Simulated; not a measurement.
# Sn2S2Co3, PBE: a self-consistent calculation at fixed positions

Program: an electronic-structure code (development build), plane waves with its own PAW datasets. The cell is a known structure type with other elements put in, then strained and with its atoms displaced. It was generated, and needn't be a real material.

## Input

Lengths are in Å, energies in eV and positions fractional. Keys for the starting density, mixing and convergence are left out.

```yaml
crystal:
  lattice:
    - [5.368708, 0.008237, 0.072443]
    - [2.636169, 4.634585, 0.068203]
    - [2.691001, 1.557085, 4.517011]
  atoms:
    - { symbol: Sn, position: [0.505081, 0.495947, 0.505309] }
    - { symbol: S, position: [0.223241, 0.206149, 0.2068] }
    - { symbol: S, position: [0.777078, 0.739436, 0.820212] }
    - { symbol: Sn, position: [0.9791, 0.998268, 0.991985] }
    - { symbol: Co, position: [0.965376, 0.524608, 0.489072], spin: 3.0 }
    - { symbol: Co, position: [0.49494, 0.009375, 0.481007], spin: 3.0 }
    - { symbol: Co, position: [0.48905, 0.527052, 0.005305], spin: 3.0 }
kpoints:
  mp_grid: { grid: [4, 4, 4], shift: [0.5, 0.5, 0.5] }
magnetization:
  spin_polarized: true
scf:
  occupations: { method: fermi_dirac }
hamiltonian:
  pseudopotentials: { kind: paw }
  xc: pbe
basis:
  ecutwfc: 420
```

## Result

- Free energy: -29232.5902 eV per cell, -4176.0843 eV per atom (its zero depends on the PAW datasets)
- Energy extrapolated to zero smearing: -29232.5179 eV per cell
- Valence electrons: 91
- k-points at the start of the run: 32
- Spin: collinear
- Total spin moment of the cell: about 0.7 μB

Electrons near each atom are the smooth valence density's integral over a sphere (radii in Å: Sn 1.40, S 1.32, Co 1.39). The spheres may overlap, only waves up to 11 Å⁻¹ are summed, and the values aren't ionic charges. The spin moments are the program's own, from other spheres that don't overlap.

| Atom | Electrons | Spin moment, μB |
|---|---|---|
| Sn 1 | 12.26 | -0.01 |
| S 2 | 5.50 | 0.01 |
| S 3 | 5.81 | 0.01 |
| Sn 4 | 12.30 | 0.00 |
| Co 5 | 17.06 | 0.26 |
| Co 6 | 17.02 | 0.28 |
| Co 7 | 17.40 | 0.23 |

Long-wave Fourier components of the smooth valence density, as its integral over the cell times exp(-iG·r), in electrons:

| h k l | d, Å | Re | Im |
|---|---|---|---|
| 0 0 1 | 4.469 | -11.7 | -2.64 |
| 1 1 1 | 4.401 | 38.7 | 3.33 |
| 1 0 0 | 4.388 | -13.7 | 3.41 |
| 0 1 0 | 4.364 | -13.4 | 3.87 |
| 1 0 1 | 3.849 | -0.51 | -0.72 |
| 0 1 1 | 3.826 | -0.72 | 0.74 |
| 1 1 0 | 3.771 | -1.49 | -1.79 |
| 1 1 2 | 2.741 | 5.46 | -5.73 |
| 1 0 -1 | 2.707 | 7.04 | -3.10 |
| 0 1 -1 | 2.704 | 6.72 | 2.34 |
| 1 -1 0 | 2.686 | 7.34 | -2.90 |
| 2 1 1 | 2.684 | 4.65 | 5.48 |
| 1 2 1 | 2.666 | 6.05 | 6.42 |
| 1 0 2 | 2.336 | -13.6 | 3.25 |

This state isn't known to be the ground state.
